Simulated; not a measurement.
# FeNiO2, r2SCAN: a self-consistent calculation at fixed positions

Program: an electronic-structure code (development build), plane waves with its own PAW datasets. The cell is a known structure type with other elements put in, at an estimated volume. It was generated, and needn't be a real material.

## Input

Lengths are in Å, energies in eV and positions fractional. Keys for the starting density, mixing and convergence are left out.

```yaml
crystal:
  lattice:
    - [0.66712855, -2.70585693, 0.0]
    - [0.66712855, -1.27068532, -2.38893889]
    - [5.15389652, 2.70585693, 0.0]
  atoms:
    - { symbol: Fe, position: [0.0, 0.0, 0.0] }
    - { symbol: Ni, position: [0.0, 0.5, 0.5] }
    - { symbol: O, position: [0.222, 0.889, 0.333] }
    - { symbol: O, position: [0.778, 0.111, 0.667] }
kpoints:
  mp_grid: { grid: [8, 7, 3], shift: [0.5, 0.5, 0.5] }
magnetization:
  spin_polarized: false
scf:
  occupations: { method: fermi_dirac }
  lower_state_search: "off"
hamiltonian:
  pseudopotentials: { kind: paw }
  xc: r2scan
basis:
  ecutwfc: 500
```

## Result

- Free energy: -11465.3310 eV per cell, -2866.3327 eV per atom (its zero depends on the PAW datasets)
- Energy extrapolated to zero smearing: -11465.2732 eV per cell
- Valence electrons: 46
- k-points at the start of the run: 84
- Spin: not polarised

Electrons near each atom are the smooth valence density's integral over a sphere (radii in Å: Fe 1.40, Ni 1.38, O 0.95). The spheres may overlap, only waves up to 11 Å⁻¹ are summed, and the values aren't ionic charges.

| Atom | Electrons |
|---|---|
| Fe 1 | 16.05 |
| Ni 2 | 19.33 |
| O 3 | 5.82 |
| O 4 | 5.82 |

Long-wave Fourier components of the smooth valence density, as its integral over the cell times exp(-iG·r), in electrons:

| h k l | d, Å | Re | Im |
|---|---|---|---|
| 0 0 1 | 5.594 | -7.44 | 0.00 |
| 0 0 2 | 2.797 | 19.7 | 0.00 |
| 1 0 -1 | 2.389 | 3.52 | 0.00 |
| 1 1 0 | 2.389 | 3.52 | 0.00 |
| 0 1 0 | 2.389 | 3.53 | 0.00 |
| 1 0 0 | 2.320 | 22.5 | 0.00 |
| 1 1 -1 | 2.320 | 22.5 | 0.00 |
| 0 1 1 | 2.320 | 22.5 | 0.00 |
| 1 0 -2 | 2.092 | 13.6 | 0.00 |
| 0 1 -1 | 2.092 | 13.6 | 0.00 |
| 1 1 1 | 2.092 | 13.6 | 0.00 |
| 1 0 1 | 1.960 | -7.59 | 0.00 |
| 1 1 -2 | 1.960 | -7.58 | 0.00 |
| 0 1 2 | 1.960 | -7.58 | 0.00 |

This state isn't known to be the ground state.
